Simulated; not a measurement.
# Lu2Br6, a composed functional: a self-consistent calculation at fixed positions

Program: an electronic-structure code (development build), plane waves with its own PAW datasets. The cell is a known structure type with other elements put in, at an estimated volume. It was generated, and needn't be a real material.

## Input

Lengths are in Å, energies in eV and positions fractional. Keys for the starting density, mixing and convergence are left out.

```yaml
crystal:
  lattice:
    - [3.815785, 6.609133, 0.0]
    - [-3.815785, 6.609133, 0.0]
    - [0.0, 0.0, 4.331004]
  atoms:
    - { symbol: Lu, position: [0.3333, 0.3334, 0.25] }
    - { symbol: Lu, position: [0.6666, 0.6667, 0.75] }
    - { symbol: Br, position: [0.3882, 0.9136, 0.25] }
    - { symbol: Br, position: [0.0864, 0.3018, 0.75] }
    - { symbol: Br, position: [0.6982, 0.3882, 0.25] }
    - { symbol: Br, position: [0.6118, 0.0864, 0.75] }
    - { symbol: Br, position: [0.9136, 0.6982, 0.25] }
    - { symbol: Br, position: [0.3018, 0.6118, 0.75] }
kpoints:
  mp_grid: { grid: [3, 3, 4], shift: [0.0, 0.0, 0.5] }
magnetization:
  spin_polarized: false
scf:
  occupations: { method: fermi_dirac }
  lower_state_search: "off"
hamiltonian:
  pseudopotentials: { kind: paw }
  xc: { exchange: b88, correlation: pbe }
basis:
  ecutwfc: 420
```

## Result

- Free energy: -46316.9075 eV per cell, -5789.6134 eV per atom (its zero depends on the PAW datasets)
- Energy extrapolated to zero smearing: -46316.9075 eV per cell
- Valence electrons: 92
- k-points at the start of the run: 10
- Spin: not polarised

Electrons near each atom are the smooth valence density's integral over a sphere (radii in Å: Lu 1.40, Br 1.40). The spheres may overlap, only waves up to 11 Å⁻¹ are summed, and the values aren't ionic charges.

| Atom | Electrons |
|---|---|
| Lu 1 | 22.66 |
| Lu 2 | 22.66 |
| Br 3 | 6.13 |
| Br 4 | 6.13 |
| Br 5 | 6.13 |
| Br 6 | 6.13 |
| Br 7 | 6.13 |
| Br 8 | 6.13 |

Long-wave Fourier components of the smooth valence density, as the integral over the cell of the density times exp(-iG·r), in electrons:

| h k l | d, Å | Re | Im |
|---|---|---|---|
| 0 1 0 | 6.609 | -25.1 | 0.01 |
| 1 0 0 | 6.609 | -25.1 | -0.01 |
| 1 1 0 | 6.609 | -25.1 | 0.00 |
| 1 -1 0 | 3.816 | 29.3 | 0.02 |
| 1 2 0 | 3.816 | 29.3 | -0.01 |
| 2 1 0 | 3.816 | 29.2 | 0.01 |
| 0 1 1 | 3.623 | -26.2 | 0.01 |
| 0 1 -1 | 3.623 | 26.2 | -0.01 |
| 1 0 1 | 3.623 | -26.2 | -0.01 |
| 1 0 -1 | 3.623 | 26.2 | 0.01 |
| 1 1 1 | 3.623 | 26.2 | 0.00 |
| 1 1 -1 | 3.623 | -26.2 | 0.00 |
| 0 2 0 | 3.305 | -19.0 | 0.01 |
| 2 0 0 | 3.305 | -19.0 | -0.01 |

This state isn't known to be the ground state.
